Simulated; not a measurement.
# Ga4CaBaO8, a composed functional: a self-consistent calculation at fixed positions

Program: an electronic-structure code (development build), plane waves with its own PAW datasets. The cell is strained, with displaced atoms. It was generated, and needn't be a real material.

## Input

Lengths are in Å, energies in eV and positions fractional. Keys for the starting density, mixing and convergence are left out.

```yaml
crystal:
  lattice:
    - [-0.003837, 0.018793, 5.184308]
    - [4.154077, -4.592304, 2.572321]
    - [4.163364, 4.597188, -2.578457]
  atoms:
    - { symbol: Ga, position: [0.62986, 0.129336, 0.477433] }
    - { symbol: Ga, position: [0.325969, 0.86949, 0.559399] }
    - { symbol: Ga, position: [0.617687, 0.546017, 0.894097] }
    - { symbol: Ga, position: [0.280221, 0.449611, 0.119496] }
    - { symbol: Ca, position: [0.937893, 0.493046, 0.488605] }
    - { symbol: Ba, position: [0.971109, 0.990779, 0.9986] }
    - { symbol: O, position: [0.290217, 0.131551, 0.503943] }
    - { symbol: O, position: [0.915506, 0.862243, 0.499952] }
    - { symbol: O, position: [0.266395, 0.561048, 0.877059] }
    - { symbol: O, position: [0.938843, 0.485378, 0.118717] }
    - { symbol: O, position: [0.376453, 0.712473, 0.329916] }
    - { symbol: O, position: [0.764035, 0.33378, 0.653112] }
    - { symbol: O, position: [0.633057, 0.168624, 0.221239] }
    - { symbol: O, position: [0.570588, 0.806625, 0.832271] }
kpoints:
  mp_grid: { grid: [4, 3, 3], shift: [0.0, 0.0, 0.5] }
magnetization:
  spin_polarized: false
scf:
  occupations: { method: fermi_dirac }
  lower_state_search: "off"
hamiltonian:
  pseudopotentials: { kind: paw }
  xc: { exchange: pbe, correlation: vwn5 }
basis:
  ecutwfc: 420
```

## Result

- Free energy: -27736.3151 eV per cell, -1981.1654 eV per atom (its zero depends on the PAW datasets)
- Energy extrapolated to zero smearing: -27736.3151 eV per cell
- Valence electrons: 120
- k-points at the start of the run: 19
- Spin: not polarised

Electrons near each atom are the smooth valence density's integral over a sphere (radii in Å: Ga 1.40, Ca 1.40, Ba 1.40, O 0.95). The spheres may overlap, only waves up to 11 Å⁻¹ are summed, and the values aren't ionic charges.

| Atom | Electrons |
|---|---|
| Ga 1 | 13.78 |
| Ga 2 | 13.63 |
| Ga 3 | 13.68 |
| Ga 4 | 13.02 |
| Ca 5 | 8.47 |
| Ba 6 | 7.39 |
| O 7 | 5.80 |
| O 8 | 5.73 |
| O 9 | 5.79 |
| O 10 | 5.91 |
| O 11 | 5.80 |
| O 12 | 5.78 |
| O 13 | 5.71 |
| O 14 | 5.82 |

Long-wave Fourier components of the smooth valence density, as the integral over the cell of the density times exp(-iG·r), in electrons:

| h k l | d, Å | Re | Im |
|---|---|---|---|
| 0 0 1 | 6.176 | -11.0 | 0.56 |
| 0 1 0 | 6.169 | -9.87 | 2.65 |
| 0 1 -1 | 4.604 | -17.1 | 2.92 |
| 1 0 0 | 4.532 | -13.5 | 1.08 |
| 1 1 -1 | 4.503 | -13.6 | -0.56 |
| 1 0 -1 | 4.402 | 8.78 | 3.42 |
| 1 1 0 | 4.397 | 8.02 | 0.75 |
| 0 1 1 | 4.159 | -37.0 | 4.54 |
| 1 -1 0 | 3.191 | -16.9 | 3.39 |
| 1 0 1 | 3.191 | -5.87 | -6.38 |
| 1 1 -2 | 3.173 | -10.8 | -4.25 |
| 1 2 -1 | 3.169 | -9.12 | 3.71 |
| 0 0 2 | 3.088 | 26.4 | -1.30 |
| 0 2 0 | 3.084 | 17.4 | -0.01 |

This state isn't known to be the ground state.
